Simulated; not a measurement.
# Se4Nd2Rb2, BLYP +U with spin-orbit coupling: a self-consistent calculation at fixed positions

Program: an electronic-structure code (development build), plane waves with its own PAW datasets. The cell matches entry 4318772 of the Crystallography Open Database, at 0.988 times its volume per atom.

## Input

Lengths are in Å, energies in eV and positions fractional. Keys for the starting density, mixing and convergence are left out.

```yaml
crystal:
  lattice:
    - [0.0, 7.457392, 0.0]
    - [-2.152766, 1.242898, 7.857939]
    - [2.152766, 1.242898, 7.857939]
  atoms:
    - { symbol: Se, position: [0.38309, 0.85073, 0.85073] }
    - { symbol: Se, position: [0.88309, 0.35073, 0.35073] }
    - { symbol: Se, position: [0.11691, 0.64927, 0.64927] }
    - { symbol: Se, position: [0.61691, 0.14927, 0.14927] }
    - { symbol: Nd, position: [0.25, 0.25, 0.25], spin: 3, spin_axis: [0.2612, 0.15081, 0.95343] }
    - { symbol: Nd, position: [0.75, 0.75, 0.75], spin: 3, spin_axis: [0.2612, 0.15081, 0.95343] }
    - { symbol: Rb, position: [0.0, 0.0, 0.0] }
    - { symbol: Rb, position: [0.5, 0.5, 0.5] }
kpoints:
  mp_grid: { grid: [3, 4, 4], shift: [0.5, 0.5, 0.5] }
magnetization:
  noncollinear: true
  spin_orbit: true
scf:
  occupations: { method: cold, width: 0.1788 }
hamiltonian:
  pseudopotentials: { kind: paw_fr }
  xc: blyp
  hubbard:
    projectors: all-electron-ortho-atomic
    sites: [{ species: Nd, l: f, u_eff: 3.69 }]
basis:
  ecutwfc: 420
```

## Result

- Free energy: -43211.7794 eV per cell, -5401.4724 eV per atom (its zero depends on the PAW datasets)
- Energy extrapolated to zero smearing: -43211.7794 eV per cell
- Valence electrons: 110
- k-points at the start of the run: 48 (the crystal's symmetry wasn't imposed)
- Spin: spinor wavefunctions
- Total spin moment of the cell: about (5.1, 2.8, -0.9) μB

Electrons near each atom are the smooth valence density's integral over a sphere (radii in Å: Se 1.40, Nd 1.40, Rb 1.40). The spheres may overlap, only waves up to 11 Å⁻¹ are summed, and the values aren't ionic charges. The spin moments are the program's own, under a smooth weight round each atom that overlaps its neighbours', so an atom can show some of a neighbour's spin and they needn't add up to the total.

| Atom | Electrons | Spin moment (x, y, z), μB |
|---|---|---|
| Se 1 | 15.15 | -0.02, -0.01, 0.00 |
| Se 2 | 15.15 | -0.02, -0.01, 0.00 |
| Se 3 | 15.15 | -0.02, -0.01, 0.00 |
| Se 4 | 15.15 | -0.02, -0.01, 0.00 |
| Nd 5 | 11.40 | 2.37, 1.39, -0.47 |
| Nd 6 | 11.40 | 2.44, 1.28, -0.39 |
| Rb 7 | 7.46 | 0.00, 0.00, 0.00 |
| Rb 8 | 7.46 | 0.00, 0.00, 0.00 |

Eigenvalues of the Hubbard occupation matrices (spin and orbital together):

- Nd 5 4f: 0.00 0.00 0.00 0.00 0.01 0.01 0.01 0.02 0.03 0.03 0.04 1.00 1.00 1.00
- Nd 6 4f: 0.00 0.00 0.00 0.00 0.01 0.01 0.01 0.02 0.03 0.03 0.04 1.00 1.00 1.00

Long-wave Fourier components of the smooth valence density, as its integral over the cell times exp(-iG·r), in electrons:

| h k l | d, Å | Re | Im |
|---|---|---|---|
| 0 1 1 | 7.858 | -26.9 | 0.00 |
| 0 2 2 | 3.929 | -13.7 | 0.00 |
| 1 0 1 | 3.683 | -0.64 | 0.00 |
| 1 1 0 | 3.683 | -0.64 | 0.00 |
| 2 0 0 | 3.683 | -0.64 | 0.00 |
| 1 0 -1 | 3.555 | -21.8 | 0.00 |
| 1 -1 0 | 3.555 | -21.8 | 0.00 |
| 2 1 1 | 3.555 | -21.8 | 0.00 |
| 1 1 2 | 3.151 | 64.4 | 0.00 |
| 1 2 1 | 3.151 | 64.4 | 0.00 |
| 2 -1 -1 | 3.151 | 64.4 | 0.00 |
| 1 -2 -1 | 2.925 | 16.4 | 0.00 |
| 1 -1 -2 | 2.925 | 16.4 | 0.00 |
| 2 2 2 | 2.925 | 16.4 | 0.00 |

This state isn't known to be the ground state. An open f shell has many self-consistent states, and a run often ends in a higher one.
